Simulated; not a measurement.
# O6B2Lu2, a composed functional: a self-consistent calculation at fixed positions

Program: an electronic-structure code (development build), plane waves with its own PAW datasets. The cell is a known structure type with other elements put in, at an estimated volume. It was generated, and needn't be a real material.

## Input

Lengths are in Å, energies in eV and positions fractional. Keys for the starting density, mixing and convergence are left out.

```yaml
crystal:
  lattice:
    - [1.998684, 3.461822, 0.0]
    - [-1.998684, 3.461822, 0.0]
    - [0.0, 0.0, 8.345578]
  atoms:
    - { symbol: O, position: [0.148, 0.148, 0.25] }
    - { symbol: O, position: [0.852, 0.296, 0.75] }
    - { symbol: O, position: [0.704, 0.148, 0.25] }
    - { symbol: O, position: [0.852, 0.852, 0.75] }
    - { symbol: O, position: [0.148, 0.704, 0.25] }
    - { symbol: O, position: [0.296, 0.852, 0.75] }
    - { symbol: B, position: [0.3333, 0.3334, 0.25] }
    - { symbol: B, position: [0.6666, 0.6667, 0.75] }
    - { symbol: Lu, position: [0.0, 0.0, 0.0] }
    - { symbol: Lu, position: [0.0, 0.0, 0.5] }
kpoints:
  mp_grid: { grid: [3, 3, 1], shift: [0, 0, 0] }
magnetization:
  spin_polarized: false
scf:
  occupations: { method: fermi_dirac, width: 0.0216 }
hamiltonian:
  pseudopotentials: { kind: paw }
  xc: { exchange: pbe, correlation: pbe, exx: { coeff: 0.28 } }
basis:
  ecutwfc: 420
```

## Result

The hybrid ran on the mesh above. Its free energy and density were then corrected to a 5×5×2 mesh, by adding the change that a PBE run showed between the two meshes.

- Free energy: -33164.1962 eV per cell, -3316.4196 eV per atom (its zero depends on the PAW datasets)
- Valence electrons: 92
- k-points at the start of the run: 4
- Spin: not polarised

Electrons near each atom are the smooth valence density's integral over a sphere (radii in Å: O 0.95, B 1.15, Lu 1.40). The spheres may overlap, only waves up to 11 Å⁻¹ are summed, and the values aren't ionic charges.

| Atom | Electrons |
|---|---|
| O 1 | 6.04 |
| O 2 | 6.04 |
| O 3 | 6.04 |
| O 4 | 6.04 |
| O 5 | 6.07 |
| O 6 | 6.07 |
| B 7 | 6.78 |
| B 8 | 6.78 |
| Lu 9 | 22.82 |
| Lu 10 | 22.82 |

Long-wave Fourier components of the smooth valence density, as the integral over the cell of the density times exp(-iG·r), in electrons:

| h k l | d, Å | Re | Im |
|---|---|---|---|
| 0 0 2 | 4.173 | 4.46 | 0.00 |
| 0 1 0 | 3.462 | 44.2 | 0.06 |
| 1 0 0 | 3.462 | 44.2 | -0.06 |
| 1 1 0 | 3.462 | 44.4 | 0.00 |
| 0 1 1 | 3.198 | -8.39 | 0.02 |
| 0 1 -1 | 3.198 | 8.39 | -0.02 |
| 1 0 1 | 3.198 | -8.39 | -0.02 |
| 1 0 -1 | 3.198 | 8.39 | 0.02 |
| 1 1 1 | 3.198 | 8.46 | 0.00 |
| 1 1 -1 | 3.198 | -8.46 | 0.00 |
| 0 1 2 | 2.664 | 25.6 | -0.06 |
| 0 1 -2 | 2.664 | 25.6 | -0.06 |
| 1 0 2 | 2.664 | 25.6 | 0.06 |
| 1 0 -2 | 2.664 | 25.6 | 0.06 |

This state isn't known to be the ground state.
